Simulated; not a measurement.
# Sn2O8Yb2, PBE +U: a self-consistent calculation at fixed positions

Program: an electronic-structure code (development build), plane waves with its own PAW datasets. The cell is a known structure type with other elements put in, at an estimated volume. It was generated, and needn't be a real material.

## Input

Lengths are in Å, energies in eV and positions fractional. Keys for the starting density, mixing and convergence are left out.

```yaml
crystal:
  lattice:
    - [5.501096, 0.0, 0.0]
    - [0.0, 5.65516, 0.0]
    - [-0.61837, 0.0, 5.27186]
  atoms:
    - { symbol: Sn, position: [0.25, 0.3086, 0.0] }
    - { symbol: Sn, position: [0.75, 0.6914, 0.0] }
    - { symbol: O, position: [0.4943, 0.4363, 0.2708] }
    - { symbol: O, position: [0.0057, 0.4363, 0.7292] }
    - { symbol: O, position: [0.5057, 0.5637, 0.7292] }
    - { symbol: O, position: [0.9943, 0.5637, 0.2708] }
    - { symbol: O, position: [0.1031, 0.0862, 0.2539] }
    - { symbol: O, position: [0.3969, 0.0862, 0.7461] }
    - { symbol: O, position: [0.8969, 0.9138, 0.7461] }
    - { symbol: O, position: [0.6031, 0.9138, 0.2539] }
    - { symbol: Yb, position: [0.25, 0.7651, 0.5] }
    - { symbol: Yb, position: [0.75, 0.2349, 0.5] }
kpoints:
  mp_grid: { grid: [4, 3, 4], shift: [0.0, 0.0, 0.0] }
magnetization:
  spin_polarized: false
scf:
  occupations: { method: fermi_dirac }
hamiltonian:
  pseudopotentials: { kind: paw }
  xc: pbe
  hubbard:
    projectors: all-electron-ortho-atomic
    sites: [{ species: Yb, l: f, u_eff: 3.31 }]
basis:
  ecutwfc: 420
```

## Result

- Free energy: -44176.1719 eV per cell, -3681.3477 eV per atom (its zero depends on the PAW datasets)
- Energy extrapolated to zero smearing: -44175.9283 eV per cell
- Valence electrons: 124
- k-points at the start of the run: 20
- Spin: not polarised

Electrons near each atom are the smooth valence density's integral over a sphere (radii in Å: Sn 1.40, O 0.95, Yb 1.40). The spheres may overlap, only waves up to 11 Å⁻¹ are summed, and the values aren't ionic charges.

| Atom | Electrons |
|---|---|
| Sn 1 | 12.54 |
| Sn 2 | 12.54 |
| O 3 | 5.69 |
| O 4 | 5.69 |
| O 5 | 5.69 |
| O 6 | 5.69 |
| O 7 | 5.53 |
| O 8 | 5.53 |
| O 9 | 5.53 |
| O 10 | 5.53 |
| Yb 11 | 22.16 |
| Yb 12 | 22.16 |

Eigenvalues of the Hubbard occupation matrices (for one spin):

- Yb 11 4f: 0.70 0.98 0.99 0.99 0.99 0.99 1.00
- Yb 12 4f: 0.70 0.98 0.99 0.99 0.99 0.99 1.00

Long-wave Fourier components of the smooth valence density, as its integral over the cell times exp(-iG·r), in electrons:

| h k l | d, Å | Re | Im |
|---|---|---|---|
| 0 1 0 | 5.655 | -5.70 | 0.00 |
| 0 0 1 | 5.272 | -22.3 | 0.00 |
| 1 1 0 | 3.929 | 12.4 | 0.00 |
| 1 -1 0 | 3.929 | -12.4 | 0.00 |
| 0 1 1 | 3.856 | -8.34 | 0.00 |
| 0 1 -1 | 3.856 | -8.34 | 0.00 |
| 1 1 -1 | 3.285 | -49.8 | 0.00 |
| 1 -1 -1 | 3.285 | 49.8 | 0.00 |
| 1 1 1 | 3.031 | -48.1 | 0.00 |
| 1 -1 1 | 3.031 | 48.1 | 0.00 |
| 0 2 0 | 2.828 | -22.3 | 0.00 |
| 2 0 0 | 2.732 | -24.3 | 0.00 |
| 0 0 2 | 2.636 | 12.4 | 0.00 |
| 2 0 -1 | 2.550 | 27.4 | 0.00 |

This state isn't known to be the ground state.
